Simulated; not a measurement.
# F2Mo, r2SCAN +U: a self-consistent calculation at fixed positions

Program: an electronic-structure code (development build), plane waves with its own PAW datasets. The cell is a crystal's, with a point defect. It was generated, and needn't be a real material.

## Input

Lengths are in Å, energies in eV and positions fractional. Keys for the starting density, mixing and convergence are left out.

```yaml
crystal:
  lattice:
    - [3.878139, 0.001496, -0.119957]
    - [0.001496, 3.874832, -0.029765]
    - [-0.119957, -0.029765, 3.972207]
  atoms:
    - { symbol: F, position: [0.986084, 0.504181, 0.981702] }
    - { symbol: F, position: [0.993051, 0.006608, 0.491864] }
    - { symbol: Mo, position: [0.00585, 0.018758, 0.025492], spin: -1.0 }
kpoints:
  mp_grid: { grid: [5, 5, 5], shift: [0.5, 0.0, 0.5] }
magnetization:
  spin_polarized: true
scf:
  occupations: { method: fermi_dirac, width: 0.0106 }
  lower_state_search: "off"
hamiltonian:
  pseudopotentials: { kind: paw }
  xc: r2scan
  hubbard: { projectors: atomic, sites: [{ species: Mo, l: d, u_eff: 3.34 }] }
basis:
  ecutwfc: 500
```

## Result

- Free energy: -6583.8128 eV per cell, -2194.6043 eV per atom (its zero depends on the PAW datasets)
- Valence electrons: 28
- Spin: collinear
- Total spin moment of the cell: about -4.0 μB

Electrons near each atom are the smooth valence density's integral over a sphere (radii in Å: F 0.96, Mo 1.40). The spheres may overlap, only waves up to 11 Å⁻¹ are summed, and the values aren't ionic charges. The spin moments are the program's own, from other spheres that don't overlap.

| Atom | Electrons | Spin moment, μB |
|---|---|---|
| F 1 | 6.88 | -0.07 |
| F 2 | 6.87 | -0.07 |
| Mo 3 | 13.04 | -1.71 |

Eigenvalues of the Hubbard occupation matrices (spin up; spin down):

- Mo 3 4d: 0.10 0.11 0.12 0.20 0.40; 0.43 0.89 0.98 0.99 0.99

Long-wave Fourier components of the smooth valence density, as its integral over the cell times exp(-iG·r), in electrons:

| h k l | d, Å | Re | Im |
|---|---|---|---|
| 0 0 1 | 3.966 | 9.45 | -1.14 |
| 0 1 0 | 3.874 | 9.41 | -1.20 |
| 1 0 0 | 3.873 | 21.6 | 0.45 |
| 1 0 -1 | 2.860 | 7.28 | 0.80 |
| 0 1 -1 | 2.793 | -3.26 | 1.56 |
| 0 1 1 | 2.751 | -3.61 | -2.50 |
| 1 1 0 | 2.739 | 6.93 | -1.40 |
| 1 -1 0 | 2.739 | 6.99 | 0.41 |
| 1 0 1 | 2.690 | 6.64 | -0.81 |
| 1 1 -1 | 2.313 | -3.51 | 0.51 |
| 1 -1 -1 | 2.289 | -3.69 | 1.21 |
| 1 -1 1 | 2.220 | -3.39 | -2.05 |
| 1 1 1 | 2.199 | -3.73 | -2.67 |
| 0 0 2 | 1.983 | 12.2 | -0.08 |

This state isn't known to be the ground state.
